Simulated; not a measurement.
# DyGe6Mn6, a composed functional: a self-consistent calculation at fixed positions

Program: an electronic-structure code (development build), plane waves with its own PAW datasets. The cell is strained, with displaced atoms. It was generated, and needn't be a real material.

## Input

Lengths are in Å, energies in eV and positions fractional. Keys for the starting density, mixing and convergence are left out.

```yaml
crystal:
  lattice:
    - [2.640821, 4.574563, 0.000264]
    - [-2.604025, 4.553319, -0.011124]
    - [0.017826, -0.009814, 8.250503]
  atoms:
    - { symbol: Dy, position: [0.999216, 0.00899, 0.007328] }
    - { symbol: Ge, position: [0.314712, 0.339582, 0.495377] }
    - { symbol: Ge, position: [0.677189, 0.657476, 0.510401] }
    - { symbol: Ge, position: [0.3296, 0.337049, 0.993237] }
    - { symbol: Ge, position: [0.65904, 0.674818, 0.997901] }
    - { symbol: Ge, position: [0.002377, 0.001768, 0.345865] }
    - { symbol: Ge, position: [0.996735, 0.970793, 0.649578] }
    - { symbol: Mn, position: [0.49479, 0.499826, 0.241727] }
    - { symbol: Mn, position: [0.49251, 0.003757, 0.241938] }
    - { symbol: Mn, position: [0.001072, 0.51092, 0.254677] }
    - { symbol: Mn, position: [0.990155, 0.523943, 0.750911] }
    - { symbol: Mn, position: [0.499102, 0.002656, 0.744342] }
    - { symbol: Mn, position: [0.494164, 0.489662, 0.746509] }
kpoints:
  mp_grid: { grid: [4, 4, 2], shift: [0.0, 0.0, 0.5] }
magnetization:
  spin_polarized: false
scf:
  occupations: { method: fermi_dirac }
  lower_state_search: standard
hamiltonian:
  pseudopotentials: { kind: paw }
  xc: { exchange: r2scan, correlation: pbe }
basis:
  ecutwfc: 500
```

## Result

- Free energy: -59844.5249 eV per cell, -4603.4250 eV per atom (its zero depends on the PAW datasets)
- Energy extrapolated to zero smearing: -59844.0720 eV per cell
- Valence electrons: 194
- k-points at the start of the run: 16
- Spin: not polarised

Electrons near each atom are the smooth valence density's integral over a sphere (radii in Å: Dy 1.40, Ge 1.40, Mn 1.40). The spheres may overlap, only waves up to 11 Å⁻¹ are summed, and the values aren't ionic charges.

| Atom | Electrons |
|---|---|
| Dy 1 | 17.88 |
| Ge 2 | 13.11 |
| Ge 3 | 13.10 |
| Ge 4 | 13.26 |
| Ge 5 | 13.22 |
| Ge 6 | 13.03 |
| Ge 7 | 13.04 |
| Mn 8 | 14.64 |
| Mn 9 | 14.65 |
| Mn 10 | 14.68 |
| Mn 11 | 14.80 |
| Mn 12 | 14.73 |
| Mn 13 | 14.71 |

Long-wave Fourier components of the smooth valence density, as its integral over the cell times exp(-iG·r), in electrons:

| h k l | d, Å | Re | Im |
|---|---|---|---|
| 0 0 1 | 8.250 | 3.61 | 0.18 |
| 1 1 0 | 4.564 | -10.5 | 4.46 |
| 1 0 0 | 4.563 | -7.71 | -1.38 |
| 0 1 0 | 4.532 | -10.1 | 2.82 |
| 0 0 2 | 4.125 | -20.6 | -4.25 |
| 1 0 1 | 3.998 | -3.07 | -1.58 |
| 1 1 -1 | 3.998 | 6.31 | 0.03 |
| 1 1 1 | 3.990 | 0.55 | -3.19 |
| 1 0 -1 | 3.989 | 1.45 | 1.29 |
| 0 1 -1 | 3.980 | 6.12 | 0.02 |
| 0 1 1 | 3.964 | 0.75 | -2.88 |
| 1 0 2 | 3.064 | 11.5 | 2.78 |
| 1 1 -2 | 3.064 | 7.13 | -2.67 |
| 0 1 -2 | 3.058 | 3.50 | 0.19 |

This state isn't known to be the ground state.
